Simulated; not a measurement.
# GeS2La2, PBE: a self-consistent calculation at fixed positions

Program: an electronic-structure code (development build), plane waves with its own PAW datasets. The cell is a known structure type with other elements put in, at an estimated volume. It was generated, and needn't be a real material.

## Input

Lengths are in Å, energies in eV and positions fractional. Keys for the starting density, mixing and convergence are left out.

```yaml
crystal:
  lattice:
    - [4.082097, 0.0, 0.0]
    - [-2.041048, 3.5352, 0.0]
    - [0.0, 0.0, 9.96725]
  atoms:
    - { symbol: Ge, position: [0.0, 0.0, 0.5] }
    - { symbol: S, position: [0.3333, 0.6667, 0.84441] }
    - { symbol: S, position: [0.6667, 0.3333, 0.15559] }
    - { symbol: La, position: [0.3333, 0.6667, 0.34534] }
    - { symbol: La, position: [0.6667, 0.3333, 0.65466] }
kpoints:
  mp_grid: { grid: [5, 5, 2], shift: [0.0, 0.0, 0.0] }
magnetization:
  spin_polarized: false
scf:
  occupations: { method: fermi_dirac }
  lower_state_search: "off"
hamiltonian:
  pseudopotentials: { kind: paw }
  xc: pbe
basis:
  ecutwfc: 420
```

## Result

- Free energy: -18602.0217 eV per cell, -3720.4043 eV per atom (its zero depends on the PAW datasets)
- Energy extrapolated to zero smearing: -18601.9033 eV per cell
- Valence electrons: 48
- k-points at the start of the run: 18
- Spin: not polarised

Electrons near each atom are the smooth valence density's integral over a sphere (radii in Å: Ge 1.40, S 1.32, La 1.40). The spheres may overlap, only waves up to 11 Å⁻¹ are summed, and the values aren't ionic charges.

| Atom | Electrons |
|---|---|
| Ge 1 | 13.37 |
| S 2 | 5.06 |
| S 3 | 5.06 |
| La 4 | 8.29 |
| La 5 | 8.29 |

Long-wave Fourier components of the smooth valence density, as its integral over the cell times exp(-iG·r), in electrons:

| h k l | d, Å | Re | Im |
|---|---|---|---|
| 0 0 1 | 9.967 | -18.2 | 0.00 |
| 0 0 2 | 4.984 | 3.47 | 0.00 |
| 1 0 0 | 3.535 | 2.20 | 0.00 |
| 0 1 0 | 3.535 | 2.20 | 0.00 |
| 1 -1 0 | 3.535 | 2.19 | 0.00 |
| 1 0 1 | 3.332 | -11.6 | 0.00 |
| 1 0 -1 | 3.332 | -7.01 | 0.00 |
| 0 1 1 | 3.332 | -7.01 | 0.00 |
| 0 1 -1 | 3.332 | -11.6 | 0.00 |
| 1 -1 1 | 3.332 | -7.01 | 0.00 |
| 1 -1 -1 | 3.332 | -11.6 | 0.00 |
| 0 0 3 | 3.322 | -7.16 | 0.00 |
| 0 1 2 | 2.883 | 2.01 | 0.00 |
| 0 1 -2 | 2.883 | 21.7 | 0.00 |

This state isn't known to be the ground state.
